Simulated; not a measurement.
# Cu2Ba2Te6Y2, PBE: a self-consistent calculation at fixed positions

Program: an electronic-structure code (development build), plane waves with its own PAW datasets. The cell is strained, with displaced atoms. It was generated, and needn't be a real material.

## Input

Lengths are in Å, energies in eV and positions fractional. Keys for the starting density, mixing and convergence are left out.

```yaml
crystal:
  lattice:
    - [4.421765, -0.014446, -0.117925]
    - [2.235019, -7.441835, -0.147767]
    - [0.302435, -0.136317, -11.477245]
  atoms:
    - { symbol: Cu, position: [0.514476, 0.058722, 0.755245] }
    - { symbol: Cu, position: [0.486766, 0.937423, 0.259541] }
    - { symbol: Ba, position: [0.758635, 0.506712, 0.751063] }
    - { symbol: Ba, position: [0.229146, 0.503889, 0.249087] }
    - { symbol: Te, position: [0.40754, 0.26544, 0.934235] }
    - { symbol: Te, position: [0.628879, 0.729074, 0.441057] }
    - { symbol: Te, position: [0.658859, 0.743927, 0.037149] }
    - { symbol: Te, position: [0.437712, 0.278015, 0.557303] }
    - { symbol: "Y", position: [0.955748, 0.997938, 0.005096] }
    - { symbol: "Y", position: [0.996654, 0.008968, 0.502959] }
    - { symbol: Te, position: [0.084752, 0.826976, 0.752986] }
    - { symbol: Te, position: [0.890119, 0.153352, 0.261763] }
kpoints:
  mp_grid: { grid: [4, 3, 2], shift: [0.0, 0.0, 0.0] }
magnetization:
  spin_polarized: false
scf:
  occupations: { method: fermi_dirac }
  lower_state_search: "off"
hamiltonian:
  pseudopotentials: { kind: paw }
  xc: pbe
basis:
  ecutwfc: 420
```

## Result

- Free energy: -74740.2710 eV per cell, -6228.3559 eV per atom (its zero depends on the PAW datasets)
- Energy extrapolated to zero smearing: -74740.2700 eV per cell
- Valence electrons: 176
- k-points at the start of the run: 14
- Spin: not polarised

Electrons near each atom are the smooth valence density's integral over a sphere (radii in Å: Cu 1.40, Ba 1.40, Te 1.40, Y 1.40). The spheres may overlap, only waves up to 11 Å⁻¹ are summed, and the values aren't ionic charges.

| Atom | Electrons |
|---|---|
| Cu 1 | 18.37 |
| Cu 2 | 18.36 |
| Ba 3 | 7.36 |
| Ba 4 | 7.33 |
| Te 5 | 14.26 |
| Te 6 | 14.23 |
| Te 7 | 14.25 |
| Te 8 | 14.23 |
| Y 9 | 8.92 |
| Y 10 | 8.82 |
| Te 11 | 14.25 |
| Te 12 | 14.24 |

Long-wave Fourier components of the smooth valence density, as its integral over the cell times exp(-iG·r), in electrons:

| h k l | d, Å | Re | Im |
|---|---|---|---|
| 0 0 1 | 11.463 | -0.92 | 2.43 |
| 0 1 0 | 7.433 | 44.9 | 1.64 |
| 0 1 1 | 6.305 | 9.22 | -0.17 |
| 0 1 -1 | 6.170 | -6.68 | 3.89 |
| 0 0 2 | 5.731 | -17.2 | 9.04 |
| 0 1 2 | 4.591 | -22.0 | 3.66 |
| 0 1 -2 | 4.488 | -20.2 | -2.39 |
| 1 1 0 | 4.241 | -20.3 | 10.9 |
| 1 0 0 | 4.228 | -34.1 | 11.6 |
| 1 1 1 | 4.054 | -32.4 | 4.42 |
| 1 0 1 | 4.024 | 12.0 | -1.55 |
| 1 0 -1 | 3.911 | -7.57 | 3.91 |
| 1 1 -1 | 3.905 | 20.9 | 3.55 |
| 0 0 3 | 3.821 | 4.98 | 2.49 |

This state isn't known to be the ground state.
